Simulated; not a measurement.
# Ge2Au2Y2, a composed functional: a self-consistent calculation at fixed positions

Program: an electronic-structure code (development build), plane waves with its own PAW datasets. The cell is disordered. It was generated, and needn't be a real material.

## Input

Lengths are in Å, energies in eV and positions fractional. Keys for the starting density, mixing and convergence are left out.

```yaml
crystal:
  lattice:
    - [5.271085, -0.305086, 1.611738]
    - [-0.163715, 4.242876, -0.64086]
    - [0.15615, 0.194003, 6.006853]
  atoms:
    - { symbol: Ge, position: [0.312371, 0.961051, 0.177663] }
    - { symbol: Ge, position: [0.436103, 0.448772, 0.973016] }
    - { symbol: Au, position: [0.072338, 0.423364, 0.737916] }
    - { symbol: Au, position: [0.797948, 0.865767, 0.007742] }
    - { symbol: "Y", position: [0.521974, 0.911528, 0.637422] }
    - { symbol: "Y", position: [0.929076, 0.429862, 0.300215] }
kpoints:
  mp_grid: { grid: [4, 4, 3], shift: [0.5, 0.0, 0.5] }
magnetization:
  spin_polarized: false
scf:
  occupations: { method: fermi_dirac, width: 0.1457 }
  lower_state_search: "off"
hamiltonian:
  pseudopotentials: { kind: paw }
  xc: { exchange: b88, correlation: lyp }
basis:
  ecutwfc: 420
```

## Result

- Free energy: -42686.0455 eV per cell, -7114.3409 eV per atom (its zero depends on the PAW datasets)
- Energy extrapolated to zero smearing: -42685.9082 eV per cell
- Valence electrons: 88
- k-points at the start of the run: 24
- Spin: not polarised

Electrons near each atom are the smooth valence density's integral over a sphere (radii in Å: Ge 1.40, Au 1.40, Y 1.40). The spheres may overlap, only waves up to 11 Å⁻¹ are summed, and the values aren't ionic charges.

| Atom | Electrons |
|---|---|
| Ge 1 | 13.13 |
| Ge 2 | 13.26 |
| Au 3 | 17.90 |
| Au 4 | 18.03 |
| Y 5 | 8.91 |
| Y 6 | 8.94 |

Long-wave Fourier components of the smooth valence density, as the integral over the cell of the density times exp(-iG·r), in electrons:

| h k l | d, Å | Re | Im |
|---|---|---|---|
| 0 0 1 | 5.688 | 24.6 | 4.95 |
| 1 0 0 | 5.212 | 2.69 | -3.12 |
| 1 0 1 | 4.601 | -5.55 | 7.57 |
| 0 1 0 | 4.241 | -3.43 | 4.06 |
| 0 1 -1 | 3.540 | -1.83 | 20.8 |
| 1 -1 0 | 3.470 | -2.34 | 12.3 |
| 1 -1 1 | 3.394 | 3.99 | 0.46 |
| 1 0 -1 | 3.367 | -6.19 | -0.37 |
| 0 1 1 | 3.276 | 6.96 | -6.90 |
| 1 1 0 | 3.135 | -20.9 | 0.47 |
| 1 1 1 | 2.901 | -5.47 | 5.37 |
| 1 0 2 | 2.893 | -21.6 | 21.2 |
| 0 0 2 | 2.844 | -1.80 | -9.05 |
| 2 0 1 | 2.700 | 8.02 | 30.1 |

This state isn't known to be the ground state.
